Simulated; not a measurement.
# Br4S4, PBE: a self-consistent calculation at fixed positions

Program: an electronic-structure code (development build), plane waves with its own PAW datasets. The cell is a known structure type with other elements put in, then strained and with its atoms displaced. It was generated, and needn't be a real material.

## Input

Lengths are in Å, energies in eV and positions fractional. Keys for the starting density, mixing and convergence are left out.

```yaml
crystal:
  lattice:
    - [-13.869487, 0.111168, 0.076788]
    - [0.012156, -3.336712, 2.663382]
    - [-0.041132, 3.282979, 2.595124]
  atoms:
    - { symbol: Br, position: [0.836023, 0.941598, 0.083568] }
    - { symbol: Br, position: [0.151868, 0.036665, 0.921976] }
    - { symbol: Br, position: [0.662907, 0.43938, 0.541231] }
    - { symbol: Br, position: [0.339763, 0.556537, 0.419909] }
    - { symbol: S, position: [0.944227, 0.15565, 0.407989] }
    - { symbol: S, position: [0.058386, 0.440668, 0.17358] }
    - { symbol: S, position: [0.553735, 0.683639, 0.920269] }
    - { symbol: S, position: [0.445693, 0.907612, 0.677764] }
kpoints:
  mp_grid: { grid: [2, 4, 5], shift: [0.0, 0.5, 0.0] }
magnetization:
  spin_polarized: false
scf:
  occupations: { method: fermi_dirac }
  lower_state_search: "off"
hamiltonian:
  pseudopotentials: { kind: paw }
  xc: pbe
basis:
  ecutwfc: 420
```

## Result

- Free energy: -14739.9721 eV per cell, -1842.4965 eV per atom (its zero depends on the PAW datasets)
- Energy extrapolated to zero smearing: -14739.9717 eV per cell
- Valence electrons: 52
- k-points at the start of the run: 20
- Spin: not polarised

Electrons near each atom are the smooth valence density's integral over a sphere (radii in Å: Br 1.40, S 1.32). The spheres may overlap, only waves up to 11 Å⁻¹ are summed, and the values aren't ionic charges.

| Atom | Electrons |
|---|---|
| Br 1 | 6.15 |
| Br 2 | 6.06 |
| Br 3 | 6.04 |
| Br 4 | 6.06 |
| S 5 | 5.27 |
| S 6 | 5.14 |
| S 7 | 5.21 |
| S 8 | 5.25 |

Long-wave Fourier components of the smooth valence density, as its integral over the cell times exp(-iG·r), in electrons:

| h k l | d, Å | Re | Im |
|---|---|---|---|
| 1 0 0 | 13.867 | 0.18 | 0.23 |
| 2 0 0 | 6.934 | 5.63 | -0.38 |
| 3 0 0 | 4.622 | -0.23 | -1.41 |
| 0 1 0 | 4.159 | 0.40 | 1.42 |
| 0 0 1 | 4.076 | -0.24 | -1.27 |
| 1 -1 0 | 3.985 | 4.97 | 9.10 |
| 1 1 0 | 3.982 | 6.24 | -8.33 |
| 1 0 1 | 3.930 | 5.81 | -9.12 |
| 1 0 -1 | 3.891 | 4.20 | 8.33 |
| 2 -1 0 | 3.568 | 3.08 | 4.52 |
| 2 1 0 | 3.564 | -2.20 | 5.53 |
| 2 0 1 | 3.543 | 4.59 | -4.57 |
| 2 0 -1 | 3.485 | -3.24 | -5.60 |
| 4 0 0 | 3.467 | -6.88 | -0.62 |

This state isn't known to be the ground state.
